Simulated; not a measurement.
# Se4I4P4, r2SCAN: a self-consistent calculation at fixed positions

Program: an electronic-structure code (development build), plane waves with its own PAW datasets. The cell is a known structure type with other elements put in, then strained and with its atoms displaced. It was generated, and needn't be a real material.

## Input

Lengths are in Å, energies in eV and positions fractional. Keys for the starting density, mixing and convergence are left out.

```yaml
crystal:
  lattice:
    - [8.584665, 0.134244, 0.234593]
    - [0.063621, 4.079433, 0.042099]
    - [-0.381913, 0.087994, 9.109941]
  atoms:
    - { symbol: Se, position: [0.109151, 0.093426, 0.176175] }
    - { symbol: Se, position: [0.387422, 0.531377, 0.290961] }
    - { symbol: Se, position: [0.911026, 0.96678, 0.826047] }
    - { symbol: Se, position: [0.559671, 0.453416, 0.678316] }
    - { symbol: I, position: [0.28689, 0.421371, 0.929124] }
    - { symbol: I, position: [0.199166, 0.981656, 0.579725] }
    - { symbol: I, position: [0.73957, 0.50039, 0.091233] }
    - { symbol: I, position: [0.795882, 0.015487, 0.41917] }
    - { symbol: P, position: [0.358587, 0.065928, 0.132514] }
    - { symbol: P, position: [0.152305, 0.669368, 0.371237] }
    - { symbol: P, position: [0.665567, 0.875271, 0.868374] }
    - { symbol: P, position: [0.82595, 0.383194, 0.598157] }
kpoints:
  mp_grid: { grid: [2, 5, 2], shift: [0.0, 0.0, 0.0] }
magnetization:
  spin_polarized: false
scf:
  occupations: { method: fermi_dirac }
  lower_state_search: "off"
hamiltonian:
  pseudopotentials: { kind: paw }
  xc: r2scan
basis:
  ecutwfc: 500
```

## Result

- Free energy: -55058.8936 eV per cell, -4588.2411 eV per atom (its zero depends on the PAW datasets)
- Energy extrapolated to zero smearing: -55058.8908 eV per cell
- Valence electrons: 152
- k-points at the start of the run: 12
- Spin: not polarised

Electrons near each atom are the smooth valence density's integral over a sphere (radii in Å: Se 1.40, I 1.40, P 1.39). The spheres may overlap, only waves up to 11 Å⁻¹ are summed, and the values aren't ionic charges.

| Atom | Electrons |
|---|---|
| Se 1 | 15.16 |
| Se 2 | 15.19 |
| Se 3 | 15.03 |
| Se 4 | 14.88 |
| I 5 | 15.18 |
| I 6 | 15.17 |
| I 7 | 15.09 |
| I 8 | 15.22 |
| P 9 | 4.68 |
| P 10 | 4.65 |
| P 11 | 4.35 |
| P 12 | 4.45 |

Long-wave Fourier components of the smooth valence density, as its integral over the cell times exp(-iG·r), in electrons:

| h k l | d, Å | Re | Im |
|---|---|---|---|
| 0 0 1 | 9.116 | 2.53 | -3.60 |
| 1 0 0 | 8.584 | 3.29 | -4.62 |
| 1 0 -1 | 6.297 | 11.6 | 0.12 |
| 1 0 1 | 6.203 | -8.13 | -3.03 |
| 0 0 2 | 4.558 | -7.11 | -5.18 |
| 2 0 0 | 4.292 | -29.8 | 6.18 |
| 0 1 0 | 4.077 | 0.68 | -9.82 |
| 1 0 -2 | 4.051 | 9.49 | -0.87 |
| 1 0 2 | 4.001 | 2.59 | 7.83 |
| 2 0 -1 | 3.906 | -5.40 | -5.81 |
| 2 0 1 | 3.861 | -0.24 | 14.8 |
| 0 1 1 | 3.750 | -17.9 | -1.93 |
| 1 1 0 | 3.729 | 39.4 | 1.03 |
| 0 1 -1 | 3.695 | -15.6 | -9.73 |

This state isn't known to be the ground state.
